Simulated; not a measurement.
# Th4, PBE0 with spin-orbit coupling: a self-consistent calculation at fixed positions

Program: an electronic-structure code (development build), plane waves with its own PAW datasets. The cell is strained, with displaced atoms. It was generated, and needn't be a real material.

## Input

Lengths are in Å, energies in eV and positions fractional. Keys for the starting density, mixing and convergence are left out.

```yaml
crystal:
  lattice:
    - [-2.05545, 2.041245, 6.15868]
    - [4.10439, -0.003381, 4.104744]
    - [0.002785, 4.103774, -0.006166]
  atoms:
    - { symbol: Th, position: [0.002845, 0.046434, 0.002773] }
    - { symbol: Th, position: [0.03559, 0.482014, 0.513024] }
    - { symbol: Th, position: [0.508311, 0.215038, 0.829239] }
    - { symbol: Th, position: [0.468054, 0.778289, 0.241647] }
kpoints:
  mp_grid: { grid: [2, 2, 3], shift: [0, 0, 0] }
magnetization:
  noncollinear: true
  spin_orbit: true
scf:
  occupations: { method: gaussian, width: 0.0142 }
hamiltonian:
  pseudopotentials: { kind: paw_fr }
  xc: pbe0
basis:
  ecutwfc: 420
```

## Result

The hybrid ran on the mesh above. Its free energy and density were then corrected to a 3×4×5 mesh, by adding the change that a PBE run showed between the two meshes.

- Free energy: -53056.6397 eV per cell, -13264.1599 eV per atom (its zero depends on the PAW datasets)
- Valence electrons: 48
- k-points at the start of the run: 8
- Spin: spinor wavefunctions, with every site's spin moment under 0.01 μB

Electrons near each atom are the smooth valence density's integral over a sphere (radii in Å: Th 1.40). The spheres may overlap, only waves up to 11 Å⁻¹ are summed, and the values aren't ionic charges.

| Atom | Electrons |
|---|---|
| Th 1 | 8.56 |
| Th 2 | 8.51 |
| Th 3 | 8.56 |
| Th 4 | 8.54 |

Long-wave Fourier components of the smooth valence density, as its integral over the cell times exp(-iG·r), in electrons:

| h k l | d, Å | Re | Im |
|---|---|---|---|
| 1 0 0 | 5.811 | -0.04 | -3.43 |
| 1 1 0 | 5.193 | -1.52 | -1.71 |
| 0 1 0 | 5.193 | 2.92 | -3.19 |
| 0 0 1 | 3.873 | 3.13 | -0.34 |
| 1 0 1 | 3.866 | -4.24 | 2.23 |
| 0 1 -1 | 3.353 | 1.03 | -2.35 |
| 1 1 1 | 3.349 | -0.09 | -1.22 |
| 2 1 0 | 3.223 | -0.42 | -0.06 |
| 1 -1 0 | 3.222 | -2.64 | 2.39 |
| 1 1 -1 | 2.907 | 12.8 | 0.91 |
| 2 0 0 | 2.906 | 13.1 | -0.63 |
| 0 1 1 | 2.905 | 13.4 | -2.31 |
| 1 2 0 | 2.902 | 12.8 | -1.18 |
| 1 -1 1 | 2.901 | 11.9 | -1.49 |

This state isn't known to be the ground state.
